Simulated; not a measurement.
# Pd2Zr, a composed functional: a self-consistent calculation at fixed positions

Program: an electronic-structure code (development build), plane waves with its own PAW datasets. The cell is a known structure type with other elements put in, then strained and with its atoms displaced. It was generated, and needn't be a real material.

## Input

Lengths are in Å, energies in eV and positions fractional. Keys for the starting density, mixing and convergence are left out.

```yaml
crystal:
  lattice:
    - [4.283625, 0.000895, 0.05033]
    - [-2.141037, 3.735525, -0.053402]
    - [0.032901, -0.021314, 2.782022]
  atoms:
    - { symbol: Pd, position: [0.320445, 0.661267, 0.449214] }
    - { symbol: Pd, position: [0.684703, 0.346724, 0.554729] }
    - { symbol: Zr, position: [0.009758, 0.008021, 0.978345] }
kpoints:
  mp_grid: { grid: [5, 5, 6], shift: [0.5, 0.0, 0.0] }
magnetization:
  spin_polarized: false
scf:
  occupations: { method: fermi_dirac }
  lower_state_search: "off"
hamiltonian:
  pseudopotentials: { kind: paw }
  xc:
    exchange: { pbe: { weight: 1.0, kappa: 1.089, mu: 0.2168 } }
    correlation: pbe
basis:
  ecutwfc: 420
```

## Result

- Free energy: -18135.7140 eV per cell, -6045.2380 eV per atom (its zero depends on the PAW datasets)
- Energy extrapolated to zero smearing: -18135.6757 eV per cell
- Valence electrons: 48
- k-points at the start of the run: 76
- Spin: not polarised

Electrons near each atom are the smooth valence density's integral over a sphere (radii in Å: Pd 1.40, Zr 1.40). The spheres may overlap, only waves up to 11 Å⁻¹ are summed, and the values aren't ionic charges.

| Atom | Electrons |
|---|---|
| Pd 1 | 17.78 |
| Pd 2 | 17.79 |
| Zr 3 | 10.36 |

Long-wave Fourier components of the smooth valence density, as the integral over the cell of the density times exp(-iG·r), in electrons:

| h k l | d, Å | Re | Im |
|---|---|---|---|
| 0 1 0 | 3.736 | -7.43 | 0.00 |
| 1 0 0 | 3.717 | -3.75 | -0.27 |
| 1 -1 0 | 3.715 | -6.94 | -0.21 |
| 0 0 1 | 2.781 | -15.3 | 0.99 |
| 1 -1 1 | 2.257 | 17.5 | 0.44 |
| 0 1 -1 | 2.247 | 8.13 | -0.78 |
| 1 0 1 | 2.241 | 5.48 | 0.25 |
| 0 1 1 | 2.215 | 17.2 | -0.18 |
| 1 0 -1 | 2.213 | 15.4 | -0.78 |
| 1 -1 -1 | 2.197 | 7.53 | -0.47 |
| 1 1 0 | 2.154 | 19.8 | -1.08 |
| 1 -2 0 | 2.152 | 20.0 | 0.70 |
| 2 -1 0 | 2.141 | 19.7 | -0.38 |
| 0 2 0 | 1.868 | -2.51 | -0.02 |

This state isn't known to be the ground state.
